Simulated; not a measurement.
# S2TlCo2, r2SCAN: a self-consistent calculation at fixed positions

Program: an electronic-structure code (development build), plane waves with its own PAW datasets. The cell matches entry 1524706 of the Crystallography Open Database, at 1.043 times its volume per atom.

## Input

Lengths are in Å, energies in eV and positions fractional. Keys for the starting density, mixing and convergence are left out.

```yaml
crystal:
  lattice:
    - [-1.89705564, 1.89705564, 6.5699687]
    - [1.89705564, -1.89705564, 6.5699687]
    - [1.89705564, 1.89705564, -6.5699687]
  atoms:
    - { symbol: S, position: [0.3474, 0.3474, 0.0] }
    - { symbol: S, position: [0.6526, 0.6526, 0.0] }
    - { symbol: Tl, position: [0.0, 0.0, 0.0] }
    - { symbol: Co, position: [0.75, 0.25, 0.5] }
    - { symbol: Co, position: [0.25, 0.75, 0.5] }
kpoints:
  mp_grid: { grid: [5, 5, 7], shift: [0.5, 0.5, 0.5] }
magnetization:
  spin_polarized: true
scf:
  occupations: { method: methfessel_paxton, width: 0.125 }
hamiltonian:
  pseudopotentials: { kind: paw }
  xc: r2scan
basis:
  ecutwfc: 500
```

## Result

- Free energy: -23535.1191 eV per cell, -4707.0238 eV per atom (its zero depends on the PAW datasets)
- Energy extrapolated to zero smearing: -23535.1190 eV per cell
- Valence electrons: 59
- k-points at the start of the run: 54
- Spin: collinear
- Total spin moment of the cell: about 4.7 μB

Electrons near each atom are the smooth valence density's integral over a sphere (radii in Å: S 1.32, Tl 1.40, Co 1.39). The spheres may overlap, only waves up to 11 Å⁻¹ are summed, and the values aren't ionic charges. The spin moments are the program's own, from other spheres that don't overlap.

| Atom | Electrons | Spin moment, μB |
|---|---|---|
| S 1 | 5.54 | 0.16 |
| S 2 | 5.54 | 0.16 |
| Tl 3 | 11.18 | 0.02 |
| Co 4 | 16.86 | 2.06 |
| Co 5 | 16.86 | 2.06 |

Long-wave Fourier components of the smooth valence density, as its integral over the cell times exp(-iG·r), in electrons:

| h k l | d, Å | Re | Im |
|---|---|---|---|
| 1 1 -1 | 6.570 | -23.9 | 0.00 |
| 0 1 0 | 3.645 | 4.25 | 0.00 |
| 0 1 -1 | 3.645 | 4.25 | 0.00 |
| 1 0 0 | 3.645 | 4.25 | 0.00 |
| 1 0 -1 | 3.645 | 4.25 | 0.00 |
| 2 2 -2 | 3.285 | 29.1 | 0.00 |
| 2 1 -2 | 2.868 | 11.2 | 0.00 |
| 1 2 -2 | 2.868 | 11.2 | 0.00 |
| 1 2 -1 | 2.868 | 11.2 | 0.00 |
| 2 1 -1 | 2.868 | 11.2 | 0.00 |
| 0 0 1 | 2.683 | -13.2 | 0.00 |
| 1 -1 0 | 2.683 | -13.2 | 0.00 |
| 2 0 -1 | 2.484 | 26.9 | 0.00 |
| 0 2 -1 | 2.484 | 26.9 | 0.00 |

This state isn't known to be the ground state.
